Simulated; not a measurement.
# H6PdZn, PBE: a self-consistent calculation at fixed positions

Program: an electronic-structure code (development build), plane waves with its own PAW datasets. The cell is a known structure type with other elements put in, at an estimated volume. It was generated, and needn't be a real material.

## Input

Lengths are in Å, energies in eV and positions fractional. Keys for the starting density, mixing and convergence are left out.

```yaml
crystal:
  lattice:
    - [2.229084, 3.860881, 0.0]
    - [-2.229084, 3.860881, 0.0]
    - [0.0, -2.573921, 4.109917]
  atoms:
    - { symbol: H, position: [0.244, 0.624, 0.775] }
    - { symbol: H, position: [0.907, 0.244, 0.775] }
    - { symbol: H, position: [0.624, 0.907, 0.775] }
    - { symbol: H, position: [0.756, 0.376, 0.225] }
    - { symbol: H, position: [0.093, 0.756, 0.225] }
    - { symbol: H, position: [0.376, 0.093, 0.225] }
    - { symbol: Pd, position: [0.0, 0.0, 0.0] }
    - { symbol: Zn, position: [0.5, 0.5, 0.5] }
kpoints:
  mp_grid: { grid: [5, 5, 5], shift: [0.0, 0.0, 0.0] }
magnetization:
  spin_polarized: false
scf:
  occupations: { method: fermi_dirac, width: 0.09 }
  lower_state_search: "off"
hamiltonian:
  pseudopotentials: { kind: paw }
  xc: pbe
basis:
  ecutwfc: 420
```

## Result

- Free energy: -10385.0166 eV per cell, -1298.1271 eV per atom (its zero depends on the PAW datasets)
- Energy extrapolated to zero smearing: -10385.0078 eV per cell
- Valence electrons: 36
- k-points at the start of the run: 23
- Spin: not polarised

Electrons near each atom are the smooth valence density's integral over a sphere (radii in Å: H 0.66, Pd 1.40, Zn 1.40). The spheres may overlap, only waves up to 11 Å⁻¹ are summed, and the values aren't ionic charges.

| Atom | Electrons |
|---|---|
| H 1 | 0.67 |
| H 2 | 0.67 |
| H 3 | 0.67 |
| H 4 | 0.67 |
| H 5 | 0.67 |
| H 6 | 0.67 |
| Pd 7 | 17.78 |
| Zn 8 | 11.16 |

Long-wave Fourier components of the smooth valence density, as its integral over the cell times exp(-iG·r), in electrons:

| h k l | d, Å | Re | Im |
|---|---|---|---|
| 0 0 1 | 4.110 | 5.18 | 0.00 |
| 0 1 0 | 3.684 | 4.29 | 0.00 |
| 1 0 0 | 3.684 | 4.29 | 0.00 |
| 1 1 -1 | 3.684 | 4.29 | 0.00 |
| 0 1 -1 | 3.272 | 21.4 | 0.00 |
| 1 0 -1 | 3.272 | 21.4 | 0.00 |
| 1 1 0 | 3.272 | 21.4 | 0.00 |
| 0 1 1 | 2.409 | 16.3 | 0.00 |
| 1 0 1 | 2.409 | 16.3 | 0.00 |
| 1 1 -2 | 2.409 | 16.3 | 0.00 |
| 1 2 -1 | 2.229 | 14.0 | 0.00 |
| 1 -1 0 | 2.229 | 14.0 | 0.00 |
| 2 1 -1 | 2.229 | 14.0 | 0.00 |
| 0 1 -2 | 2.078 | 1.05 | 0.00 |

This state isn't known to be the ground state.
